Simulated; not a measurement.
# Li4Zn2Sb2Se8, PBE: a self-consistent calculation at fixed positions

Program: an electronic-structure code (development build), plane waves with its own PAW datasets. The cell is a known structure type with other elements put in, then strained and with its atoms displaced. It was generated, and needn't be a real material.

## Input

Lengths are in Å, energies in eV and positions fractional. Keys for the starting density, mixing and convergence are left out.

```yaml
crystal:
  lattice:
    - [6.57497, 0.012376, -0.016357]
    - [0.012957, 6.84091, -0.006465]
    - [-0.029672, -0.007786, 8.22664]
  atoms:
    - { symbol: Li, position: [0.055727, 0.834866, 0.904424] }
    - { symbol: Li, position: [0.550794, 0.157985, 0.38237] }
    - { symbol: Li, position: [0.550846, 0.678241, 0.113471] }
    - { symbol: Li, position: [0.069703, 0.315262, 0.624714] }
    - { symbol: Zn, position: [0.54768, 0.686502, 0.631344] }
    - { symbol: Zn, position: [0.026925, 0.325888, 0.140608] }
    - { symbol: Sb, position: [0.048696, 0.817242, 0.385941] }
    - { symbol: Sb, position: [0.535759, 0.16075, 0.894227] }
    - { symbol: Se, position: [0.625434, 0.331164, 0.655187] }
    - { symbol: Se, position: [0.121453, 0.658721, 0.144494] }
    - { symbol: Se, position: [0.62527, 0.854764, 0.882458] }
    - { symbol: Se, position: [0.153954, 0.148474, 0.366596] }
    - { symbol: Se, position: [0.649477, 0.835816, 0.413578] }
    - { symbol: Se, position: [0.157197, 0.226726, 0.888053] }
    - { symbol: Se, position: [0.141917, 0.711402, 0.625923] }
    - { symbol: Se, position: [0.632567, 0.308149, 0.133311] }
kpoints:
  mp_grid: { grid: [3, 3, 3], shift: [0.0, 0.5, 0.0] }
magnetization:
  spin_polarized: false
scf:
  occupations: { method: fermi_dirac }
  lower_state_search: "off"
hamiltonian:
  pseudopotentials: { kind: paw }
  xc: pbe
basis:
  ecutwfc: 420
```

## Result

- Free energy: -64182.5974 eV per cell, -4011.4123 eV per atom (its zero depends on the PAW datasets)
- Energy extrapolated to zero smearing: -64182.5043 eV per cell
- Valence electrons: 194
- k-points at the start of the run: 14
- Spin: not polarised

Electrons near each atom are the smooth valence density's integral over a sphere (radii in Å: Li 1.40, Zn 1.40, Sb 1.40, Se 1.40). The spheres may overlap, only waves up to 11 Å⁻¹ are summed, and the values aren't ionic charges.

| Atom | Electrons |
|---|---|
| Li 1 | 2.74 |
| Li 2 | 3.00 |
| Li 3 | 2.75 |
| Li 4 | 2.78 |
| Zn 5 | 11.49 |
| Zn 6 | 11.43 |
| Sb 7 | 13.62 |
| Sb 8 | 13.68 |
| Se 9 | 15.19 |
| Se 10 | 15.31 |
| Se 11 | 15.47 |
| Se 12 | 15.25 |
| Se 13 | 15.25 |
| Se 14 | 15.19 |
| Se 15 | 15.37 |
| Se 16 | 15.29 |

Long-wave Fourier components of the smooth valence density, as its integral over the cell times exp(-iG·r), in electrons:

| h k l | d, Å | Re | Im |
|---|---|---|---|
| 0 0 1 | 8.226 | 0.21 | -0.13 |
| 0 1 0 | 6.841 | 7.16 | -0.88 |
| 1 0 0 | 6.575 | -3.09 | -2.39 |
| 0 1 -1 | 5.265 | -4.01 | -31.9 |
| 0 1 1 | 5.255 | -5.52 | -31.8 |
| 1 0 -1 | 5.151 | 2.94 | 31.4 |
| 1 0 1 | 5.121 | -12.3 | -29.0 |
| 1 1 0 | 4.749 | -6.47 | 9.29 |
| 1 -1 0 | 4.731 | -5.51 | -4.88 |
| 1 1 -1 | 4.123 | -16.0 | 7.56 |
| 0 0 2 | 4.113 | 1.32 | 1.63 |
| 1 -1 -1 | 4.107 | -10.6 | 5.59 |
| 1 1 1 | 4.103 | -14.7 | 3.85 |
| 1 -1 1 | 4.096 | -18.5 | 7.88 |

This state isn't known to be the ground state.
